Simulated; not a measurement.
# NbN, a composed functional: a self-consistent calculation at fixed positions

Program: an electronic-structure code (development build), plane waves with its own PAW datasets. The cell matches entry 1539407 of the Crystallography Open Database, at 1.024 times its volume per atom.

## Input

Lengths are in Å, energies in eV and positions fractional. Keys for the starting density, mixing and convergence are left out.

```yaml
crystal:
  lattice:
    - [0.0, 2.20863377, 2.20863377]
    - [2.20863377, 0.0, 2.20863377]
    - [2.20863377, 2.20863377, 0.0]
  atoms:
    - { symbol: Nb, position: [0.5, 0.5, 0.5] }
    - { symbol: "N", position: [0.0, 0.0, 0.0] }
kpoints:
  mp_grid: { grid: [4, 4, 4], shift: [0, 0, 0] }
magnetization:
  spin_polarized: false
scf:
  occupations: { method: gaussian, width: 0.0883 }
hamiltonian:
  pseudopotentials: { kind: paw }
  xc:
    exchange: pbe
    correlation: pbe
    exx: { coeff: 0.449, omega: 0.313 }
basis:
  ecutwfc: 420
```

## Result

The hybrid ran on the mesh above. Its free energy and density were then corrected to a 7×7×7 mesh, by adding the change that a PBE run showed between the two meshes.

- Free energy: -4941.8081 eV per cell, -2470.9040 eV per atom (its zero depends on the PAW datasets)
- Valence electrons: 18
- k-points at the start of the run: 8
- Spin: not polarised

Electrons near each atom are the smooth valence density's integral over a sphere (radii in Å: Nb 1.40, N 1.02). The spheres may overlap, only waves up to 11 Å⁻¹ are summed, and the values aren't ionic charges.

| Atom | Electrons |
|---|---|
| Nb 1 | 11.63 |
| N 2 | 5.11 |

Long-wave Fourier components of the smooth valence density, as its integral over the cell times exp(-iG·r), in electrons:

| h k l | d, Å | Re | Im |
|---|---|---|---|
| 0 0 1 | 2.550 | -2.54 | 0.00 |
| 0 1 0 | 2.550 | -2.54 | 0.00 |
| 1 0 0 | 2.550 | -2.54 | 0.00 |
| 1 1 1 | 2.550 | -2.54 | 0.00 |
| 0 1 1 | 2.209 | 6.81 | 0.00 |
| 1 0 1 | 2.209 | 6.81 | 0.00 |
| 1 1 0 | 2.209 | 6.81 | 0.00 |
| 1 2 1 | 1.562 | 3.17 | 0.00 |
| 1 -1 0 | 1.562 | 3.17 | 0.00 |
| 2 1 1 | 1.562 | 3.17 | 0.00 |
| 0 1 -1 | 1.562 | 3.17 | 0.00 |
| 1 0 -1 | 1.562 | 3.17 | 0.00 |
| 1 1 2 | 1.562 | 3.17 | 0.00 |
| 0 1 2 | 1.332 | -0.47 | 0.00 |

This state isn't known to be the ground state.
